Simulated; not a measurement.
# V2F4, PBE +U: a self-consistent calculation at fixed positions

Program: an electronic-structure code (development build), plane waves with its own PAW datasets. The cell is a known structure type with other elements put in, at an estimated volume. It was generated, and needn't be a real material.

## Input

Lengths are in Å, energies in eV and positions fractional. Keys for the starting density, mixing and convergence are left out.

```yaml
crystal:
  lattice:
    - [4.922074, 0.0, 0.0]
    - [0.0, 4.922074, 0.0]
    - [0.0, 0.0, 3.3658]
  atoms:
    - { symbol: V, position: [0.0, 0.0, 0.0], spin: 2, spin_axis: [0.0, 0.0, 1.0] }
    - { symbol: V, position: [0.5, 0.5, 0.5], spin: -2, spin_axis: [0.0, 0.0, 1.0] }
    - { symbol: F, position: [0.31, 0.31, 0.0] }
    - { symbol: F, position: [0.19, 0.81, 0.5] }
    - { symbol: F, position: [0.69, 0.69, 0.0] }
    - { symbol: F, position: [0.81, 0.19, 0.5] }
kpoints:
  mp_grid: { grid: [4, 4, 5], shift: [0.5, 0.5, 0.0] }
magnetization:
  noncollinear: true
  spin_orbit: false
scf:
  occupations: { method: fermi_dirac }
hamiltonian:
  pseudopotentials: { kind: paw }
  xc: pbe
  hubbard:
    projectors: all-electron-ortho-atomic
    sites: [{ species: V, l: d, u_eff: 3.38 }]
basis:
  ecutwfc: 420
```

## Result

- Free energy: -9060.2194 eV per cell, -1510.0366 eV per atom (its zero depends on the PAW datasets)
- Energy extrapolated to zero smearing: -9060.2194 eV per cell
- Valence electrons: 54
- k-points at the start of the run: 9
- Spin: spinor wavefunctions
- Total spin moment of the cell: about (0.0, 0.0, 0.0) μB

Electrons near each atom are the smooth valence density's integral over a sphere (radii in Å: V 1.40, F 0.96). The spheres may overlap, only waves up to 11 Å⁻¹ are summed, and the values aren't ionic charges. The spin moments are the program's own, under a smooth weight round each atom that overlaps its neighbours', so an atom can show some of a neighbour's spin and they needn't add up to the total.

| Atom | Electrons | Spin moment (x, y, z), μB |
|---|---|---|
| V 1 | 11.95 | 0.00, 0.00, 2.45 |
| V 2 | 11.95 | 0.00, 0.00, -2.45 |
| F 3 | 6.74 | 0.00, 0.00, -0.08 |
| F 4 | 6.74 | 0.00, 0.00, 0.08 |
| F 5 | 6.74 | 0.00, 0.00, -0.08 |
| F 6 | 6.74 | 0.00, 0.00, 0.08 |

Eigenvalues of the Hubbard occupation matrices (spin and orbital together):

- V 1 3d: 0.02 0.03 0.03 0.08 0.08 0.10 0.10 0.99 1.00 1.00
- V 2 3d: 0.02 0.03 0.03 0.08 0.08 0.10 0.10 0.99 1.00 1.00

Long-wave Fourier components of the smooth valence density, as its integral over the cell times exp(-iG·r), in electrons:

| h k l | d, Å | Re | Im |
|---|---|---|---|
| 1 1 0 | 3.480 | 21.3 | 0.00 |
| 1 -1 0 | 3.480 | 21.3 | 0.00 |
| 0 1 1 | 2.778 | 8.10 | 0.00 |
| 0 1 -1 | 2.778 | 8.10 | 0.00 |
| 1 0 1 | 2.778 | 8.10 | 0.00 |
| 1 0 -1 | 2.778 | 8.10 | 0.00 |
| 0 2 0 | 2.461 | 0.35 | 0.00 |
| 2 0 0 | 2.461 | 0.35 | 0.00 |
| 1 1 1 | 2.420 | -16.5 | 0.00 |
| 1 1 -1 | 2.420 | -16.5 | 0.00 |
| 1 -1 1 | 2.420 | 16.5 | 0.00 |
| 1 -1 -1 | 2.420 | 16.5 | 0.00 |
| 1 2 0 | 2.201 | 11.2 | 0.00 |
| 1 -2 0 | 2.201 | -11.2 | 0.00 |

This state isn't known to be the ground state.
